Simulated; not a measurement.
# S, r2SCAN: a self-consistent calculation at fixed positions

Program: an electronic-structure code (development build), plane waves with its own PAW datasets. The system is an isolated atom, molecule or cluster in a periodic box.

## Input

Lengths are in Å, energies in eV and positions fractional. Keys for the starting density, mixing and convergence are left out.

```yaml
crystal:
  lattice:
    - [7.255521, 0.0, 0.0]
    - [0.0, 7.56765, 0.0]
    - [0.0, 0.0, 7.782042]
  atoms:
    - { symbol: S, position: [0.5, 0.5, 0.5], spin: 2.0 }
kpoints:
  mp_grid: { grid: [1, 1, 1], shift: [0.0, 0.0, 0.0] }
magnetization:
  spin_polarized: true
scf:
  occupations: { method: fermi_dirac }
hamiltonian:
  pseudopotentials: { kind: paw }
  xc: r2scan
basis:
  ecutwfc: 500
```

## Result

- Free energy: -902.8553 eV per cell, -902.8553 eV per atom (its zero depends on the PAW datasets)
- Energy extrapolated to zero smearing: -902.8537 eV per cell
- Valence electrons: 6
- k-points at the start of the run: 1 (the crystal's symmetry wasn't imposed)
- Spin: collinear
- Total spin moment of the cell: about 2.0 μB

Electrons near each atom are the smooth valence density's integral over a sphere (radii in Å: S 1.32). The spheres may overlap, only waves up to 11 Å⁻¹ are summed, and the values aren't ionic charges. The spin moments are the program's own, from other spheres that don't overlap.

| Atom | Electrons | Spin moment, μB |
|---|---|---|
| S 1 | 4.72 | 2.00 |

Long-wave Fourier components of the smooth valence density, as its integral over the cell times exp(-iG·r), in electrons:

| h k l | d, Å | Re | Im |
|---|---|---|---|
| 0 0 1 | 7.782 | -5.21 | 0.00 |
| 0 1 0 | 7.568 | -5.19 | 0.00 |
| 1 0 0 | 7.255 | -5.18 | 0.00 |
| 0 1 1 | 5.425 | 4.65 | 0.00 |
| 0 1 -1 | 5.425 | 4.40 | 0.00 |
| 1 0 1 | 5.307 | 4.58 | 0.00 |
| 1 0 -1 | 5.307 | 4.44 | 0.00 |
| 1 1 0 | 5.237 | 4.43 | 0.00 |
| 1 -1 0 | 5.237 | 4.56 | 0.00 |
| 1 1 1 | 4.345 | -4.04 | 0.00 |
| 1 1 -1 | 4.345 | -3.69 | 0.00 |
| 1 -1 1 | 4.345 | -3.94 | 0.00 |
| 1 -1 -1 | 4.345 | -4.02 | 0.00 |
| 0 0 2 | 3.891 | 3.46 | 0.00 |

This state isn't known to be the ground state.
